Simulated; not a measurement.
# BaCuFe2S4, r2SCAN: a self-consistent calculation at fixed positions

Program: an electronic-structure code (development build), plane waves with its own PAW datasets. The cell is a known structure type with other elements put in, at an estimated volume. It was generated, and needn't be a real material.

## Input

Lengths are in Å, energies in eV and positions fractional. Keys for the starting density, mixing and convergence are left out.

```yaml
crystal:
  lattice:
    - [-3.4112057, 3.88505112, 3.28053958]
    - [3.4112057, -3.88505112, 3.28053958]
    - [3.4112057, 3.88505112, -3.28053958]
  atoms:
    - { symbol: Ba, position: [0.0, 0.0, 0.0] }
    - { symbol: Cu, position: [0.5, 0.0, 0.5] }
    - { symbol: Fe, position: [0.2041, 0.5, 0.7041] }
    - { symbol: Fe, position: [0.7959, 0.5, 0.2959] }
    - { symbol: S, position: [0.5335, 0.3959, 0.5262] }
    - { symbol: S, position: [0.8697, 0.0073, 0.4738] }
    - { symbol: S, position: [0.4665, 0.9927, 0.8624] }
    - { symbol: S, position: [0.1303, 0.6041, 0.1376] }
kpoints:
  mp_grid: { grid: [4, 4, 4], shift: [0.0, 0.0, 0.0] }
magnetization:
  spin_polarized: true
scf:
  occupations: { method: fermi_dirac }
hamiltonian:
  pseudopotentials: { kind: paw }
  xc: r2scan
basis:
  ecutwfc: 500
```

## Result

- Free energy: -25196.7527 eV per cell, -3149.5941 eV per atom (its zero depends on the PAW datasets)
- Energy extrapolated to zero smearing: -25196.6506 eV per cell
- Valence electrons: 85
- k-points at the start of the run: 36 (the crystal's symmetry wasn't imposed)
- Spin: collinear
- Total spin moment of the cell: about 0.0 μB

Electrons near each atom are the smooth valence density's integral over a sphere (radii in Å: Ba 1.40, Cu 1.40, Fe 1.40, S 1.32). The spheres may overlap, only waves up to 11 Å⁻¹ are summed, and the values aren't ionic charges. The spin moments are the program's own, from other spheres that don't overlap.

| Atom | Electrons | Spin moment, μB |
|---|---|---|
| Ba 1 | 7.38 | 0.00 |
| Cu 2 | 18.77 | 0.00 |
| Fe 3 | 15.03 | -3.40 |
| Fe 4 | 15.03 | 3.40 |
| S 5 | 5.38 | -0.01 |
| S 6 | 5.38 | 0.01 |
| S 7 | 5.38 | 0.01 |
| S 8 | 5.38 | -0.01 |

Long-wave Fourier components of the smooth valence density, as its integral over the cell times exp(-iG·r), in electrons:

| h k l | d, Å | Re | Im |
|---|---|---|---|
| 0 0 1 | 5.127 | -21.5 | 0.00 |
| 1 -1 0 | 5.127 | -21.5 | 0.00 |
| 0 1 -1 | 5.013 | -5.43 | 0.00 |
| 1 0 0 | 5.013 | -5.43 | 0.00 |
| 0 1 0 | 4.729 | -2.28 | 0.00 |
| 1 0 -1 | 4.729 | -2.28 | 0.00 |
| 1 -1 1 | 3.885 | -8.00 | 0.00 |
| 1 -1 -1 | 3.411 | 33.7 | 0.00 |
| 1 1 -1 | 3.280 | 32.6 | 0.00 |
| 0 1 -2 | 3.002 | 36.3 | -8.13 |
| 1 0 1 | 3.002 | 36.3 | -8.13 |
| 1 -2 1 | 3.002 | 36.3 | -8.13 |
| 2 -1 0 | 3.002 | 36.3 | 8.13 |
| 0 1 1 | 2.820 | -3.81 | 5.10 |

This state isn't known to be the ground state.
